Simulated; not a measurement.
# F12Sb2Cu, PBEsol: a self-consistent calculation at fixed positions

Program: an electronic-structure code (development build), plane waves with its own PAW datasets. The cell is a known structure type with other elements put in, at an estimated volume. It was generated, and needn't be a real material.

## Input

Lengths are in Å, energies in eV and positions fractional. Keys for the starting density, mixing and convergence are left out.

```yaml
crystal:
  lattice:
    - [5.22574486, 0.0, 0.0]
    - [2.5849, 4.97401476, 0.0]
    - [0.1299723, 2.72304434, 8.54839239]
  atoms:
    - { symbol: F, position: [0.958, 0.2364, 0.5706] }
    - { symbol: F, position: [0.042, 0.7636, 0.4294] }
    - { symbol: F, position: [0.975, 0.2397, 0.8626] }
    - { symbol: F, position: [0.025, 0.7603, 0.1374] }
    - { symbol: Sb, position: [0.23136, 0.99248, 0.76257] }
    - { symbol: Sb, position: [0.76864, 0.00752, 0.23743] }
    - { symbol: F, position: [0.519, 0.7717, 0.9325] }
    - { symbol: F, position: [0.481, 0.2283, 0.0675] }
    - { symbol: Cu, position: [0.5, 0.5, 0.5], spin: 1.0 }
    - { symbol: F, position: [0.4715, 0.7789, 0.631] }
    - { symbol: F, position: [0.5285, 0.2211, 0.369] }
    - { symbol: F, position: [0.05, 0.7649, 0.7903] }
    - { symbol: F, position: [0.95, 0.2351, 0.2097] }
    - { symbol: F, position: [0.4104, 0.232, 0.6904] }
    - { symbol: F, position: [0.5896, 0.768, 0.3096] }
kpoints:
  mp_grid: { grid: [4, 4, 2], shift: [0.0, 0.5, 0.0] }
magnetization:
  spin_polarized: true
scf:
  occupations: { method: fermi_dirac }
hamiltonian:
  pseudopotentials: { kind: paw }
  xc: pbesol
basis:
  ecutwfc: 420
```

## Result

- Free energy: -29007.5667 eV per cell, -1933.8378 eV per atom (its zero depends on the PAW datasets)
- Energy extrapolated to zero smearing: -29007.5008 eV per cell
- Valence electrons: 133
- k-points at the start of the run: 16
- Spin: collinear
- Total spin moment of the cell: about 1.0 μB

Electrons near each atom are the smooth valence density's integral over a sphere (radii in Å: F 0.96, Sb 1.40, Cu 1.40). The spheres may overlap, only waves up to 11 Å⁻¹ are summed, and the values aren't ionic charges. The spin moments are the program's own, from other spheres that don't overlap.

| Atom | Electrons | Spin moment, μB |
|---|---|---|
| F 1 | 6.71 | 0.04 |
| F 2 | 6.71 | 0.04 |
| F 3 | 6.72 | 0.00 |
| F 4 | 6.72 | 0.00 |
| Sb 5 | 14.32 | 0.00 |
| Sb 6 | 14.32 | 0.00 |
| F 7 | 6.71 | 0.01 |
| F 8 | 6.71 | 0.01 |
| Cu 9 | 17.99 | 0.74 |
| F 10 | 6.72 | 0.04 |
| F 11 | 6.72 | 0.04 |
| F 12 | 6.71 | 0.00 |
| F 13 | 6.71 | 0.00 |
| F 14 | 6.72 | 0.04 |
| F 15 | 6.72 | 0.04 |

Long-wave Fourier components of the smooth valence density, as the integral over the cell of the density times exp(-iG·r), in electrons:

| h k l | d, Å | Re | Im |
|---|---|---|---|
| 0 0 1 | 8.548 | -17.6 | 0.00 |
| 0 1 1 | 4.810 | 16.7 | 0.00 |
| 0 1 0 | 4.739 | 14.6 | 0.00 |
| 1 0 0 | 4.596 | -12.6 | 0.00 |
| 1 1 0 | 4.556 | 20.9 | 0.00 |
| 1 1 1 | 4.319 | 12.8 | 0.00 |
| 1 0 -1 | 4.292 | -12.0 | 0.00 |
| 0 0 2 | 4.274 | -11.9 | 0.00 |
| 1 0 1 | 3.842 | 44.6 | 0.00 |
| 0 1 2 | 3.799 | -44.6 | 0.00 |
| 1 1 -1 | 3.776 | -43.7 | 0.00 |
| 0 1 -1 | 3.696 | 17.1 | 0.00 |
| 1 1 2 | 3.402 | 16.9 | 0.00 |
| 1 0 -2 | 3.359 | -19.0 | 0.00 |

This state isn't known to be the ground state.
